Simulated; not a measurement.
# Ag2Ga2Se4In, r2SCAN: a self-consistent calculation at fixed positions

Program: an electronic-structure code (development build), plane waves with its own PAW datasets. The cell is a crystal's, with a point defect. It was generated, and needn't be a real material.

## Input

Lengths are in Å, energies in eV and positions fractional. Keys for the starting density, mixing and convergence are left out.

```yaml
crystal:
  lattice:
    - [-0.030161, 6.247755, 0.060041]
    - [6.328912, -0.030161, 0.012435]
    - [3.13805, 3.054113, -5.64897]
  atoms:
    - { symbol: Ag, position: [0.995292, 0.986779, 0.000526] }
    - { symbol: Ag, position: [0.750937, 0.211376, 0.546665] }
    - { symbol: Ga, position: [0.503237, 0.514416, 0.033126] }
    - { symbol: Ga, position: [0.23254, 0.742507, 0.526856] }
    - { symbol: Se, position: [0.393304, 0.415378, 0.717858] }
    - { symbol: Se, position: [0.594833, 0.136575, 0.25254] }
    - { symbol: Se, position: [0.879137, 0.891426, 0.728595] }
    - { symbol: Se, position: [0.155547, 0.615901, 0.247851] }
    - { symbol: In, position: [0.465172, 0.996676, 0.957441] }
kpoints:
  mp_grid: { grid: [3, 3, 3], shift: [0.5, 0.5, 0.0] }
magnetization:
  spin_polarized: false
scf:
  occupations: { method: cold, width: 0.08 }
  lower_state_search: "off"
hamiltonian:
  pseudopotentials: { kind: paw }
  xc: r2scan
basis:
  ecutwfc: 500
```

## Result

- Free energy: -50312.3131 eV per cell, -5590.2570 eV per atom (its zero depends on the PAW datasets)
- Energy extrapolated to zero smearing: -50312.3132 eV per cell
- Valence electrons: 141
- k-points at the start of the run: 14
- Spin: not polarised

Electrons near each atom are the smooth valence density's integral over a sphere (radii in Å: Ag 1.40, Ga 1.40, Se 1.40, In 1.40). The spheres may overlap, only waves up to 11 Å⁻¹ are summed, and the values aren't ionic charges.

| Atom | Electrons |
|---|---|
| Ag 1 | 17.99 |
| Ag 2 | 18.33 |
| Ga 3 | 12.00 |
| Ga 4 | 11.97 |
| Se 5 | 15.07 |
| Se 6 | 15.04 |
| Se 7 | 15.32 |
| Se 8 | 15.20 |
| In 9 | 11.76 |

Long-wave Fourier components of the smooth valence density, as its integral over the cell times exp(-iG·r), in electrons:

| h k l | d, Å | Re | Im |
|---|---|---|---|
| 0 0 1 | 5.684 | 6.27 | 6.87 |
| 0 1 0 | 5.539 | 16.9 | -1.75 |
| 0 1 1 | 5.520 | 13.0 | 13.7 |
| 1 0 0 | 5.520 | -8.47 | 0.91 |
| 1 0 1 | 5.431 | -11.7 | -3.22 |
| 1 -1 0 | 4.467 | -8.39 | 3.83 |
| 1 1 1 | 4.425 | -9.07 | -3.54 |
| 1 -1 -1 | 3.531 | 37.1 | -41.5 |
| 1 1 0 | 3.520 | 44.6 | 50.1 |
| 1 -1 1 | 3.494 | 30.9 | 31.9 |
| 1 1 2 | 3.464 | 40.5 | -63.0 |
| 1 0 -1 | 3.268 | 2.23 | -6.99 |
| 0 1 -1 | 3.257 | 9.93 | 0.58 |
| 0 1 2 | 3.245 | 11.8 | 7.79 |

This state isn't known to be the ground state.
